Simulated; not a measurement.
# F4Ni2, a composed functional: a self-consistent calculation at fixed positions

Program: an electronic-structure code (development build), plane waves with its own PAW datasets. The cell is strained, with displaced atoms. It was generated, and needn't be a real material.

## Input

Lengths are in Å, energies in eV and positions fractional. Keys for the starting density, mixing and convergence are left out.

```yaml
crystal:
  lattice:
    - [4.600197, -0.088177, 0.028692]
    - [-0.088177, 4.585923, 0.035532]
    - [0.019028, 0.023564, 2.985369]
  atoms:
    - { symbol: F, position: [0.304883, 0.300486, 0.003837] }
    - { symbol: F, position: [0.181001, 0.800769, 0.49453] }
    - { symbol: F, position: [0.702163, 0.693804, 0.990211] }
    - { symbol: F, position: [0.799998, 0.196977, 0.501028] }
    - { symbol: Ni, position: [0.00874, 0.988779, 0.002026], spin: 2.0 }
    - { symbol: Ni, position: [0.498622, 0.496706, 0.512681], spin: -2.0 }
kpoints:
  mp_grid: { grid: [2, 2, 4], shift: [0, 0, 0] }
magnetization:
  spin_polarized: true
scf:
  occupations: { method: fermi_dirac }
hamiltonian:
  pseudopotentials: { kind: paw }
  xc: { preset: r2scan0, exx: 0.375 }
basis:
  ecutwfc: 500
```

## Result

The hybrid ran on the mesh above. Its free energy and density were then corrected to a 4×4×6 mesh, by adding the change that an r2SCAN run showed between the two meshes.

- Free energy: -14925.1554 eV per cell, -2487.5259 eV per atom (its zero depends on the PAW datasets)
- Valence electrons: 64
- k-points at the start of the run: 12
- Spin: collinear
- Total spin moment of the cell: about 0.0 μB

Electrons near each atom are the smooth valence density's integral over a sphere (radii in Å: F 0.96, Ni 1.38). The spheres may overlap, only waves up to 11 Å⁻¹ are summed, and the values aren't ionic charges. The spin moments are the program's own, from other spheres that don't overlap.

| Atom | Electrons | Spin moment, μB |
|---|---|---|
| F 1 | 6.85 | -0.03 |
| F 2 | 6.85 | 0.03 |
| F 3 | 6.85 | -0.02 |
| F 4 | 6.82 | 0.02 |
| Ni 5 | 17.92 | 1.77 |
| Ni 6 | 17.75 | -1.78 |

Long-wave Fourier components of the smooth valence density, as its integral over the cell times exp(-iG·r), in electrons:

| h k l | d, Å | Re | Im |
|---|---|---|---|
| 1 0 0 | 4.597 | 0.60 | -0.58 |
| 0 1 0 | 4.583 | -0.13 | 0.70 |
| 1 -1 0 | 3.310 | 30.5 | -2.84 |
| 1 1 0 | 3.185 | 29.8 | 1.41 |
| 0 0 1 | 2.985 | 0.03 | 0.95 |
| 0 1 1 | 2.520 | 17.9 | -0.21 |
| 1 0 1 | 2.519 | 17.2 | -1.98 |
| 1 0 -1 | 2.489 | 18.3 | 0.52 |
| 0 1 -1 | 2.483 | 18.1 | 2.27 |
| 2 0 0 | 2.299 | 9.19 | -1.57 |
| 0 2 0 | 2.292 | 8.65 | 1.77 |
| 1 -1 -1 | 2.219 | 15.8 | -2.31 |
| 1 -1 1 | 2.214 | 15.6 | -0.26 |
| 1 1 1 | 2.200 | -15.6 | -0.21 |

This state isn't known to be the ground state.
